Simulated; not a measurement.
# Cs3Se2O8H, PBE: a self-consistent calculation at fixed positions

Program: an electronic-structure code (development build), plane waves with its own PAW datasets. The cell is strained, with displaced atoms. It was generated, and needn't be a real material.

## Input

Lengths are in Å, energies in eV and positions fractional. Keys for the starting density, mixing and convergence are left out.

```yaml
crystal:
  lattice:
    - [5.408468, 2.957638, 0.018918]
    - [5.558186, -3.213168, -0.007332]
    - [3.227633, -0.107496, -7.836291]
  atoms:
    - { symbol: Cs, position: [0.995069, 0.024424, 0.005283] }
    - { symbol: Cs, position: [0.213172, 0.187133, 0.398081] }
    - { symbol: Cs, position: [0.786908, 0.816903, 0.597275] }
    - { symbol: Se, position: [0.423484, 0.448466, 0.754079] }
    - { symbol: Se, position: [0.587619, 0.564209, 0.22531] }
    - { symbol: O, position: [0.761689, 0.249095, 0.309081] }
    - { symbol: O, position: [0.737419, 0.276919, 0.709353] }
    - { symbol: O, position: [0.32594, 0.728488, 0.692416] }
    - { symbol: O, position: [0.281694, 0.679972, 0.318483] }
    - { symbol: O, position: [0.413726, 0.366855, 0.989571] }
    - { symbol: O, position: [0.615366, 0.607805, 0.042147] }
    - { symbol: O, position: [0.29693, 0.271477, 0.73553] }
    - { symbol: O, position: [0.724902, 0.703479, 0.266155] }
    - { symbol: H, position: [0.526872, 0.478736, 0.980529] }
kpoints:
  mp_grid: { grid: [4, 4, 3], shift: [0.0, 0.0, 0.5] }
magnetization:
  spin_polarized: false
scf:
  occupations: { method: fermi_dirac }
  lower_state_search: "off"
hamiltonian:
  pseudopotentials: { kind: paw }
  xc: pbe
basis:
  ecutwfc: 420
```

## Result

- Free energy: -32500.5756 eV per cell, -2321.4697 eV per atom (its zero depends on the PAW datasets)
- Energy extrapolated to zero smearing: -32500.5756 eV per cell
- Valence electrons: 108
- k-points at the start of the run: 26
- Spin: not polarised

Electrons near each atom are the smooth valence density's integral over a sphere (radii in Å: Cs 1.40, Se 1.40, O 0.95, H 0.66). The spheres may overlap, only waves up to 11 Å⁻¹ are summed, and the values aren't ionic charges.

| Atom | Electrons |
|---|---|
| Cs 1 | 6.72 |
| Cs 2 | 6.71 |
| Cs 3 | 6.71 |
| Se 4 | 17.93 |
| Se 5 | 18.89 |
| O 6 | 5.69 |
| O 7 | 5.77 |
| O 8 | 5.93 |
| O 9 | 5.77 |
| O 10 | 5.66 |
| O 11 | 6.16 |
| O 12 | 5.62 |
| O 13 | 5.73 |
| H 14 | 0.68 |

Long-wave Fourier components of the smooth valence density, as its integral over the cell times exp(-iG·r), in electrons:

| h k l | d, Å | Re | Im |
|---|---|---|---|
| 0 0 1 | 7.840 | 1.05 | -1.10 |
| 0 1 0 | 5.366 | -29.5 | -1.52 |
| 1 1 1 | 5.263 | -16.8 | -0.17 |
| 1 0 0 | 5.175 | -30.2 | 2.94 |
| 1 1 0 | 5.069 | 27.6 | -3.40 |
| 0 1 1 | 4.932 | 7.68 | -0.20 |
| 1 0 1 | 4.745 | 11.3 | -0.70 |
| 0 1 -1 | 4.052 | -21.1 | -2.94 |
| 1 0 -1 | 3.990 | -23.3 | 4.94 |
| 0 0 2 | 3.920 | -31.6 | -3.39 |
| 1 1 2 | 3.898 | -19.1 | 1.37 |
| 1 1 -1 | 3.669 | 31.3 | -2.80 |
| 0 1 2 | 3.535 | 33.0 | 2.23 |
| 1 0 2 | 3.450 | 29.6 | 3.15 |

This state isn't known to be the ground state.
